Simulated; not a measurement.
# Cd4Ni4Tm4, PBE: a self-consistent calculation at fixed positions

Program: an electronic-structure code (development build), plane waves with its own PAW datasets. The cell is a known structure type with other elements put in, then strained and with its atoms displaced. It was generated, and needn't be a real material.

## Input

Lengths are in Å, energies in eV and positions fractional. Keys for the starting density, mixing and convergence are left out.

```yaml
crystal:
  lattice:
    - [7.018208, -0.040138, 0.004359]
    - [-0.023666, 4.116544, -0.029585]
    - [0.005047, -0.058101, 8.112135]
  atoms:
    - { symbol: Cd, position: [0.136165, 0.26227, 0.062688] }
    - { symbol: Cd, position: [0.361403, 0.750512, 0.567781] }
    - { symbol: Cd, position: [0.640996, 0.240198, 0.437656] }
    - { symbol: Cd, position: [0.862284, 0.750352, 0.939264] }
    - { symbol: Ni, position: [0.26635, 0.251456, 0.375334] }
    - { symbol: Ni, position: [0.230502, 0.756143, 0.871193] }
    - { symbol: Ni, position: [0.765926, 0.255971, 0.128016] }
    - { symbol: Ni, position: [0.734682, 0.7541, 0.623085] }
    - { symbol: Tm, position: [0.037753, 0.258566, 0.682768] }
    - { symbol: Tm, position: [0.465867, 0.755883, 0.173213] }
    - { symbol: Tm, position: [0.535052, 0.236009, 0.813667] }
    - { symbol: Tm, position: [0.969539, 0.74668, 0.322896] }
kpoints:
  mp_grid: { grid: [3, 5, 3], shift: [0.5, 0.0, 0.5] }
magnetization:
  spin_polarized: false
scf:
  occupations: { method: fermi_dirac }
  lower_state_search: "off"
hamiltonian:
  pseudopotentials: { kind: paw }
  xc: pbe
basis:
  ecutwfc: 420
```

## Result

- Free energy: -108025.7402 eV per cell, -9002.1450 eV per atom (its zero depends on the PAW datasets)
- Energy extrapolated to zero smearing: -108024.9446 eV per cell
- Valence electrons: 244
- k-points at the start of the run: 23
- Spin: not polarised

Electrons near each atom are the smooth valence density's integral over a sphere (radii in Å: Cd 1.40, Ni 1.38, Tm 1.40). The spheres may overlap, only waves up to 11 Å⁻¹ are summed, and the values aren't ionic charges.

| Atom | Electrons |
|---|---|
| Cd 1 | 18.99 |
| Cd 2 | 19.01 |
| Cd 3 | 18.99 |
| Cd 4 | 18.99 |
| Ni 5 | 17.54 |
| Ni 6 | 17.59 |
| Ni 7 | 17.57 |
| Ni 8 | 17.58 |
| Tm 9 | 20.90 |
| Tm 10 | 20.89 |
| Tm 11 | 20.90 |
| Tm 12 | 20.90 |

Long-wave Fourier components of the smooth valence density, as its integral over the cell times exp(-iG·r), in electrons:

| h k l | d, Å | Re | Im |
|---|---|---|---|
| 0 0 1 | 8.111 | -0.37 | 1.40 |
| 1 0 0 | 7.018 | 0.93 | -0.48 |
| 1 0 1 | 5.310 | 14.2 | -1.03 |
| 1 0 -1 | 5.304 | 11.8 | 0.56 |
| 0 1 0 | 4.116 | 1.03 | 0.15 |
| 0 0 2 | 4.056 | -2.92 | -2.11 |
| 0 1 -1 | 3.692 | 2.05 | -0.73 |
| 0 1 1 | 3.650 | -3.45 | 2.51 |
| 1 -1 0 | 3.568 | -5.11 | 1.06 |
| 1 1 0 | 3.533 | -4.30 | 1.57 |
| 1 0 2 | 3.513 | 15.1 | 4.73 |
| 1 0 -2 | 3.510 | -14.0 | -1.70 |
| 2 0 0 | 3.509 | -5.02 | -2.03 |
| 1 -1 1 | 3.282 | -6.21 | 0.05 |

This state isn't known to be the ground state.
